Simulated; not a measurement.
# Sn8Ru2Li2, r2SCAN: a self-consistent calculation at fixed positions

Program: an electronic-structure code (development build), plane waves with its own PAW datasets. The cell is strained, with displaced atoms. It was generated, and needn't be a real material.

## Input

Lengths are in Å, energies in eV and positions fractional. Keys for the starting density, mixing and convergence are left out.

```yaml
crystal:
  lattice:
    - [-0.000403, 6.471194, 0.000893]
    - [6.470785, -0.000403, -0.000666]
    - [3.235752, 3.234643, -5.45395]
  atoms:
    - { symbol: Sn, position: [0.699737, 0.53379, 0.264825] }
    - { symbol: Sn, position: [0.513672, 0.021869, 0.278161] }
    - { symbol: Sn, position: [0.023784, 0.221996, 0.26033] }
    - { symbol: Sn, position: [0.211808, 0.698759, 0.282183] }
    - { symbol: Sn, position: [0.788219, 0.291619, 0.724873] }
    - { symbol: Sn, position: [0.980244, 0.798804, 0.717539] }
    - { symbol: Sn, position: [0.481366, 0.975493, 0.729855] }
    - { symbol: Sn, position: [0.284471, 0.479993, 0.72899] }
    - { symbol: Ru, position: [0.254721, 0.257132, 0.498686] }
    - { symbol: Ru, position: [0.741475, 0.744502, 0.517068] }
    - { symbol: Li, position: [0.007041, 0.999151, 0.991419] }
    - { symbol: Li, position: [0.499543, 0.500654, 0.996864] }
kpoints:
  mp_grid: { grid: [3, 3, 4], shift: [0.5, 0.5, 0.0] }
magnetization:
  spin_polarized: false
scf:
  occupations: { method: fermi_dirac }
  lower_state_search: "off"
hamiltonian:
  pseudopotentials: { kind: paw }
  xc: r2scan
basis:
  ecutwfc: 500
```

## Result

- Free energy: -60502.8081 eV per cell, -5041.9007 eV per atom (its zero depends on the PAW datasets)
- Energy extrapolated to zero smearing: -60502.7490 eV per cell
- Valence electrons: 150
- k-points at the start of the run: 19
- Spin: not polarised

Electrons near each atom are the smooth valence density's integral over a sphere (radii in Å: Sn 1.40, Ru 1.40, Li 1.40). The spheres may overlap, only waves up to 11 Å⁻¹ are summed, and the values aren't ionic charges.

| Atom | Electrons |
|---|---|
| Sn 1 | 12.38 |
| Sn 2 | 12.39 |
| Sn 3 | 12.36 |
| Sn 4 | 12.41 |
| Sn 5 | 12.39 |
| Sn 6 | 12.42 |
| Sn 7 | 12.41 |
| Sn 8 | 12.42 |
| Ru 9 | 15.40 |
| Ru 10 | 15.35 |
| Li 11 | 2.94 |
| Li 12 | 3.05 |

Long-wave Fourier components of the smooth valence density, as the integral over the cell of the density times exp(-iG·r), in electrons:

| h k l | d, Å | Re | Im |
|---|---|---|---|
| 1 0 0 | 5.566 | -1.83 | -1.08 |
| 0 1 1 | 5.566 | -0.87 | 0.19 |
| 1 0 1 | 5.565 | -1.12 | 1.67 |
| 0 1 0 | 5.565 | -2.13 | 0.65 |
| 0 0 1 | 5.454 | -35.7 | 1.47 |
| 1 -1 0 | 4.576 | 4.28 | 2.08 |
| 1 1 1 | 4.575 | 3.03 | -1.34 |
| 1 -1 -1 | 3.506 | -14.2 | -0.17 |
| 1 1 0 | 3.505 | -16.2 | -0.31 |
| 1 1 2 | 3.505 | -15.0 | 2.41 |
| 1 -1 1 | 3.505 | -13.2 | 0.53 |
| 2 0 1 | 3.236 | -0.27 | -1.62 |
| 0 2 1 | 3.235 | -2.93 | -0.43 |
| 1 0 -1 | 3.170 | 2.65 | -0.12 |

This state isn't known to be the ground state.
